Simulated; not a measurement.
# Sn4Ni4S4, r2SCAN: a self-consistent calculation at fixed positions

Program: an electronic-structure code (development build), plane waves with its own PAW datasets. The cell is a known structure type with other elements put in, at an estimated volume. It was generated, and needn't be a real material.

## Input

Lengths are in Å, energies in eV and positions fractional. Keys for the starting density, mixing and convergence are left out.

```yaml
crystal:
  lattice:
    - [6.697815, 0.0, 0.0]
    - [0.0, 4.380624, 0.0]
    - [0.0, 0.0, 7.618828]
  atoms:
    - { symbol: Sn, position: [0.2161, 0.25, 0.592] }
    - { symbol: Sn, position: [0.2839, 0.75, 0.092] }
    - { symbol: Sn, position: [0.7161, 0.25, 0.908] }
    - { symbol: Sn, position: [0.7839, 0.75, 0.408] }
    - { symbol: Ni, position: [0.802, 0.25, 0.569] }
    - { symbol: Ni, position: [0.698, 0.75, 0.069] }
    - { symbol: Ni, position: [0.302, 0.25, 0.931] }
    - { symbol: Ni, position: [0.198, 0.75, 0.431] }
    - { symbol: S, position: [0.538, 0.25, 0.285] }
    - { symbol: S, position: [0.962, 0.75, 0.785] }
    - { symbol: S, position: [0.038, 0.25, 0.215] }
    - { symbol: S, position: [0.462, 0.75, 0.715] }
kpoints:
  mp_grid: { grid: [3, 4, 3], shift: [0.5, 0.0, 0.0] }
magnetization:
  spin_polarized: false
scf:
  occupations: { method: fermi_dirac }
  lower_state_search: "off"
hamiltonian:
  pseudopotentials: { kind: paw }
  xc: r2scan
basis:
  ecutwfc: 500
```

## Result

- Free energy: -51154.2712 eV per cell, -4262.8559 eV per atom (its zero depends on the PAW datasets)
- Energy extrapolated to zero smearing: -51154.1329 eV per cell
- Valence electrons: 152
- k-points at the start of the run: 12
- Spin: not polarised

Electrons near each atom are the smooth valence density's integral over a sphere (radii in Å: Sn 1.40, Ni 1.38, S 1.32). The spheres may overlap, only waves up to 11 Å⁻¹ are summed, and the values aren't ionic charges.

| Atom | Electrons |
|---|---|
| Sn 1 | 12.24 |
| Sn 2 | 12.24 |
| Sn 3 | 12.24 |
| Sn 4 | 12.24 |
| Ni 5 | 17.49 |
| Ni 6 | 17.49 |
| Ni 7 | 17.49 |
| Ni 8 | 17.49 |
| S 9 | 5.13 |
| S 10 | 5.13 |
| S 11 | 5.13 |
| S 12 | 5.13 |

Long-wave Fourier components of the smooth valence density, as its integral over the cell times exp(-iG·r), in electrons:

| h k l | d, Å | Re | Im |
|---|---|---|---|
| 1 0 1 | 5.030 | -22.9 | 0.00 |
| 1 0 -1 | 5.030 | -22.9 | 0.00 |
| 0 0 2 | 3.809 | 41.4 | 0.00 |
| 0 1 1 | 3.798 | 32.1 | 0.00 |
| 0 1 -1 | 3.798 | -32.1 | 0.00 |
| 2 0 0 | 3.349 | -66.9 | 0.00 |
| 1 0 2 | 3.311 | 8.59 | 0.00 |
| 1 0 -2 | 3.311 | -8.59 | 0.00 |
| 1 1 1 | 3.304 | -20.9 | 0.00 |
| 1 1 -1 | 3.304 | -20.9 | 0.00 |
| 1 -1 1 | 3.304 | 20.9 | 0.00 |
| 1 -1 -1 | 3.304 | 20.9 | 0.00 |
| 2 0 1 | 3.066 | -11.4 | 0.00 |
| 2 0 -1 | 3.066 | 11.4 | 0.00 |

This state isn't known to be the ground state.
